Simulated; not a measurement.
# TbSi2Ag2, PBE: a self-consistent calculation at fixed positions

Program: an electronic-structure code (development build), plane waves with its own PAW datasets. The cell matches entry 1509718 of the Crystallography Open Database, at 0.989 times its volume per atom.

## Input

Lengths are in Å, energies in eV and positions fractional. Keys for the starting density, mixing and convergence are left out.

```yaml
crystal:
  lattice:
    - [0.0, 4.113987, 0.0]
    - [4.113987, 0.0, 0.0]
    - [2.056993, 2.056993, -5.340572]
  atoms:
    - { symbol: Tb, position: [0.0, 0.0, 0.0] }
    - { symbol: Si, position: [0.3963, 0.3963, 0.2074] }
    - { symbol: Si, position: [0.6037, 0.6037, 0.7926] }
    - { symbol: Ag, position: [0.75, 0.25, 0.5] }
    - { symbol: Ag, position: [0.25, 0.75, 0.5] }
kpoints:
  mp_grid: { grid: [5, 5, 4], shift: [0.5, 0.5, 0.5] }
magnetization:
  spin_polarized: false
scf:
  occupations: { method: fermi_dirac }
  lower_state_search: "off"
hamiltonian:
  pseudopotentials: { kind: paw }
  xc: pbe
basis:
  ecutwfc: 420
```

## Result

- Free energy: -26393.4032 eV per cell, -5278.6806 eV per atom (its zero depends on the PAW datasets)
- Energy extrapolated to zero smearing: -26392.9820 eV per cell
- Valence electrons: 65
- k-points at the start of the run: 30
- Spin: not polarised

Electrons near each atom are the smooth valence density's integral over a sphere (radii in Å: Tb 1.40, Si 1.40, Ag 1.40). The spheres may overlap, only waves up to 11 Å⁻¹ are summed, and the values aren't ionic charges.

| Atom | Electrons |
|---|---|
| Tb 1 | 16.86 |
| Si 2 | 3.61 |
| Si 3 | 3.61 |
| Ag 4 | 18.29 |
| Ag 5 | 18.29 |

Long-wave Fourier components of the smooth valence density, as its integral over the cell times exp(-iG·r), in electrons:

| h k l | d, Å | Re | Im |
|---|---|---|---|
| 0 0 1 | 5.341 | -15.7 | 0.00 |
| 0 1 0 | 3.839 | 10.7 | 0.00 |
| 0 1 1 | 3.839 | 10.7 | 0.00 |
| 1 0 0 | 3.839 | 10.7 | 0.00 |
| 1 0 1 | 3.839 | 10.7 | 0.00 |
| 1 1 1 | 2.909 | -11.4 | 0.00 |
| 1 -1 0 | 2.909 | -11.4 | 0.00 |
| 0 1 -1 | 2.692 | 11.2 | 0.00 |
| 1 0 -1 | 2.692 | 11.2 | 0.00 |
| 0 1 2 | 2.692 | 11.2 | 0.00 |
| 1 0 2 | 2.692 | 11.2 | 0.00 |
| 0 0 2 | 2.670 | 32.3 | 0.00 |
| 1 1 0 | 2.555 | 32.5 | 0.00 |
| 1 1 2 | 2.555 | 32.5 | 0.00 |

This state isn't known to be the ground state.
